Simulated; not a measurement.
# Dy4Se8Rb2Cu2, PBE: a self-consistent calculation at fixed positions

Program: an electronic-structure code (development build), plane waves with its own PAW datasets. The cell is strained, with displaced atoms. It was generated, and needn't be a real material.

## Input

Lengths are in Å, energies in eV and positions fractional. Keys for the starting density, mixing and convergence are left out.

```yaml
crystal:
  lattice:
    - [4.154811, -0.01821, -0.018267]
    - [2.1085, -7.012798, -0.080877]
    - [0.063306, -0.145607, -14.334726]
  atoms:
    - { symbol: Dy, position: [0.353101, 0.265461, 0.936122] }
    - { symbol: Dy, position: [0.624663, 0.690683, 0.446448] }
    - { symbol: Dy, position: [0.657566, 0.774597, 0.051823] }
    - { symbol: Dy, position: [0.282582, 0.262391, 0.590956] }
    - { symbol: Se, position: [0.038642, 0.991615, 0.018088] }
    - { symbol: Se, position: [0.031275, 0.00846, 0.496022] }
    - { symbol: Rb, position: [0.17455, 0.7847, 0.746811] }
    - { symbol: Rb, position: [0.86486, 0.246208, 0.249869] }
    - { symbol: Se, position: [0.415576, 0.13379, 0.766598] }
    - { symbol: Se, position: [0.510794, 0.850542, 0.269828] }
    - { symbol: Se, position: [0.270768, 0.473969, 0.399801] }
    - { symbol: Se, position: [0.780389, 0.519568, 0.888933] }
    - { symbol: Se, position: [0.7762, 0.558855, 0.602082] }
    - { symbol: Se, position: [0.22724, 0.446406, 0.11156] }
    - { symbol: Cu, position: [0.886556, 0.29889, 0.768148] }
    - { symbol: Cu, position: [0.198949, 0.698054, 0.248658] }
kpoints:
  mp_grid: { grid: [5, 3, 2], shift: [0.0, 0.5, 0.5] }
magnetization:
  spin_polarized: false
scf:
  occupations: { method: fermi_dirac }
  lower_state_search: "off"
hamiltonian:
  pseudopotentials: { kind: paw }
  xc: pbe
basis:
  ecutwfc: 420
```

## Result

- Free energy: -105962.7559 eV per cell, -6622.6722 eV per atom (its zero depends on the PAW datasets)
- Energy extrapolated to zero smearing: -105961.2142 eV per cell
- Valence electrons: 264
- k-points at the start of the run: 15
- Spin: not polarised

Electrons near each atom are the smooth valence density's integral over a sphere (radii in Å: Dy 1.40, Se 1.40, Rb 1.40, Cu 1.40). The spheres may overlap, only waves up to 11 Å⁻¹ are summed, and the values aren't ionic charges.

| Atom | Electrons |
|---|---|
| Dy 1 | 17.98 |
| Dy 2 | 18.11 |
| Dy 3 | 17.92 |
| Dy 4 | 17.96 |
| Se 5 | 15.20 |
| Se 6 | 14.98 |
| Rb 7 | 7.50 |
| Rb 8 | 7.51 |
| Se 9 | 15.41 |
| Se 10 | 15.48 |
| Se 11 | 15.16 |
| Se 12 | 15.20 |
| Se 13 | 15.26 |
| Se 14 | 15.02 |
| Cu 15 | 18.77 |
| Cu 16 | 18.87 |

Long-wave Fourier components of the smooth valence density, as its integral over the cell times exp(-iG·r), in electrons:

| h k l | d, Å | Re | Im |
|---|---|---|---|
| 0 0 1 | 14.332 | 2.05 | 3.29 |
| 0 0 2 | 7.166 | 12.1 | 4.33 |
| 0 1 0 | 7.002 | -25.2 | -0.84 |
| 0 1 1 | 6.343 | 68.2 | -7.37 |
| 0 1 -1 | 6.242 | -51.8 | -8.59 |
| 0 1 2 | 5.060 | 4.23 | -0.04 |
| 0 1 -2 | 4.958 | 0.81 | 12.2 |
| 0 0 3 | 4.777 | -1.96 | -1.01 |
| 1 1 0 | 3.993 | -28.1 | -23.5 |
| 0 1 3 | 3.984 | 13.4 | 1.29 |
| 1 0 0 | 3.974 | -1.25 | -20.4 |
| 0 1 -3 | 3.909 | 5.21 | 16.2 |
| 1 1 1 | 3.860 | 15.3 | -7.68 |
| 1 1 -1 | 3.832 | -28.4 | 30.3 |

This state isn't known to be the ground state.
